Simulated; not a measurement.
# O6Ba2MoMn, r2SCAN with spin-orbit coupling: a self-consistent calculation at fixed positions

Program: an electronic-structure code (development build), plane waves with its own PAW datasets. The cell is strained, with displaced atoms. It was generated, and needn't be a real material.

## Input

Lengths are in Å, energies in eV and positions fractional. Keys for the starting density, mixing and convergence are left out.

```yaml
crystal:
  lattice:
    - [0.01365, 4.09551, 4.151452]
    - [4.188929, 0.001898, 4.163204]
    - [4.112121, 4.030454, 0.078707]
  atoms:
    - { symbol: O, position: [0.727369, 0.267243, 0.263563] }
    - { symbol: O, position: [0.257952, 0.745643, 0.255084] }
    - { symbol: O, position: [0.269454, 0.74099, 0.73891] }
    - { symbol: O, position: [0.733875, 0.277139, 0.726872] }
    - { symbol: O, position: [0.270602, 0.266692, 0.74292] }
    - { symbol: O, position: [0.752174, 0.732831, 0.265121] }
    - { symbol: Ba, position: [0.245884, 0.243382, 0.269268] }
    - { symbol: Ba, position: [0.767466, 0.756393, 0.746818] }
    - { symbol: Mo, position: [0.496065, 0.495673, 0.501019] }
    - { symbol: Mn, position: [0.990542, 0.005893, 0.995033] }
kpoints:
  mp_grid: { grid: [4, 4, 4], shift: [0.0, 0.0, 0.0] }
magnetization:
  noncollinear: true
  spin_orbit: true
scf:
  occupations: { method: fermi_dirac }
hamiltonian:
  pseudopotentials: { kind: paw_fr }
  xc: r2scan
basis:
  ecutwfc: 500
```

## Result

- Free energy: -24186.4786 eV per cell, -2418.6479 eV per atom (its zero depends on the PAW datasets)
- Energy extrapolated to zero smearing: -24186.3800 eV per cell
- Valence electrons: 85
- k-points at the start of the run: 36
- Spin: spinor wavefunctions, with every site's spin moment under 0.01 μB

Electrons near each atom are the smooth valence density's integral over a sphere (radii in Å: O 0.95, Ba 1.40, Mo 1.40, Mn 1.40). The spheres may overlap, only waves up to 11 Å⁻¹ are summed, and the values aren't ionic charges.

| Atom | Electrons |
|---|---|
| O 1 | 5.72 |
| O 2 | 5.70 |
| O 3 | 5.69 |
| O 4 | 5.75 |
| O 5 | 5.74 |
| O 6 | 5.69 |
| Ba 7 | 7.37 |
| Ba 8 | 7.37 |
| Mo 9 | 13.55 |
| Mn 10 | 14.29 |

Long-wave Fourier components of the smooth valence density, as its integral over the cell times exp(-iG·r), in electrons:

| h k l | d, Å | Re | Im |
|---|---|---|---|
| 1 1 1 | 4.778 | -0.39 | 0.40 |
| 0 1 0 | 4.775 | -0.50 | -0.56 |
| 1 0 0 | 4.759 | 0.06 | 0.47 |
| 0 0 1 | 4.658 | -1.25 | 0.43 |
| 0 1 1 | 4.143 | 21.4 | 0.62 |
| 1 1 0 | 4.117 | 21.5 | 1.30 |
| 1 0 1 | 4.061 | 21.4 | 0.41 |
| 1 2 1 | 2.953 | 15.4 | 0.85 |
| 1 -1 0 | 2.923 | 15.3 | -1.14 |
| 2 1 1 | 2.916 | 15.1 | 1.83 |
| 1 0 -1 | 2.888 | 15.0 | 0.56 |
| 1 1 2 | 2.878 | 14.7 | -1.12 |
| 0 1 -1 | 2.868 | 14.9 | 0.60 |
| 0 2 1 | 2.514 | 2.96 | -0.73 |

A later search on this cell and these settings reached a state 258 meV per atom lower, so the state above isn't the ground state.
